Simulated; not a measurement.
# K4ZnAs2, a composed functional: a self-consistent calculation at fixed positions

Program: an electronic-structure code (development build), plane waves with its own PAW datasets. The cell is strained, with displaced atoms. It was generated, and needn't be a real material.

## Input

Lengths are in Å, energies in eV and positions fractional. Keys for the starting density, mixing and convergence are left out.

```yaml
crystal:
  lattice:
    - [5.72017, 0.042255, -0.00771]
    - [2.896286, 4.980208, -0.035967]
    - [2.860153, 1.616441, 8.836418]
  atoms:
    - { symbol: K, position: [0.767713, 0.82103, 0.61286] }
    - { symbol: K, position: [0.217101, 0.207087, 0.41208] }
    - { symbol: K, position: [0.614549, 0.580871, 0.156208] }
    - { symbol: K, position: [0.426625, 0.316238, 0.832178] }
    - { symbol: Zn, position: [0.987837, 0.0693, 0.993789] }
    - { symbol: As, position: [0.940683, 0.887333, 0.257136] }
    - { symbol: As, position: [0.15633, 0.998901, 0.751709] }
kpoints:
  mp_grid: { grid: [4, 4, 2], shift: [0.5, 0.0, 0.0] }
magnetization:
  spin_polarized: false
scf:
  occupations: { method: fermi_dirac }
  lower_state_search: "off"
hamiltonian:
  pseudopotentials: { kind: paw }
  xc: { exchange: b88, correlation: pbe }
basis:
  ecutwfc: 420
```

## Result

- Free energy: -19233.3229 eV per cell, -2747.6176 eV per atom (its zero depends on the PAW datasets)
- Energy extrapolated to zero smearing: -19233.3212 eV per cell
- Valence electrons: 78
- k-points at the start of the run: 16
- Spin: not polarised

Electrons near each atom are the smooth valence density's integral over a sphere (radii in Å: K 1.40, Zn 1.40, As 1.40). The spheres may overlap, only waves up to 11 Å⁻¹ are summed, and the values aren't ionic charges.

| Atom | Electrons |
|---|---|
| K 1 | 7.87 |
| K 2 | 7.86 |
| K 3 | 7.85 |
| K 4 | 7.85 |
| Zn 5 | 11.36 |
| As 6 | 14.00 |
| As 7 | 14.12 |

Long-wave Fourier components of the smooth valence density, as its integral over the cell times exp(-iG·r), in electrons:

| h k l | d, Å | Re | Im |
|---|---|---|---|
| 0 0 1 | 8.850 | 6.34 | 1.76 |
| 1 1 1 | 4.893 | 27.1 | -5.77 |
| 0 1 0 | 4.886 | 28.2 | 0.77 |
| 1 0 0 | 4.837 | 20.3 | -3.70 |
| 1 1 0 | 4.681 | 12.9 | -2.03 |
| 0 1 1 | 4.625 | 9.50 | 2.00 |
| 1 0 1 | 4.623 | 15.7 | -3.64 |
| 0 0 2 | 4.425 | -17.2 | 1.12 |
| 0 1 -1 | 3.997 | -7.89 | -11.0 |
| 1 1 2 | 3.970 | -12.7 | -6.13 |
| 1 0 -1 | 3.946 | -10.6 | 7.02 |
| 1 1 -1 | 3.651 | 11.3 | -3.02 |
| 1 0 2 | 3.618 | 13.8 | 5.93 |
| 0 1 2 | 3.601 | 9.75 | -8.03 |

This state isn't known to be the ground state.
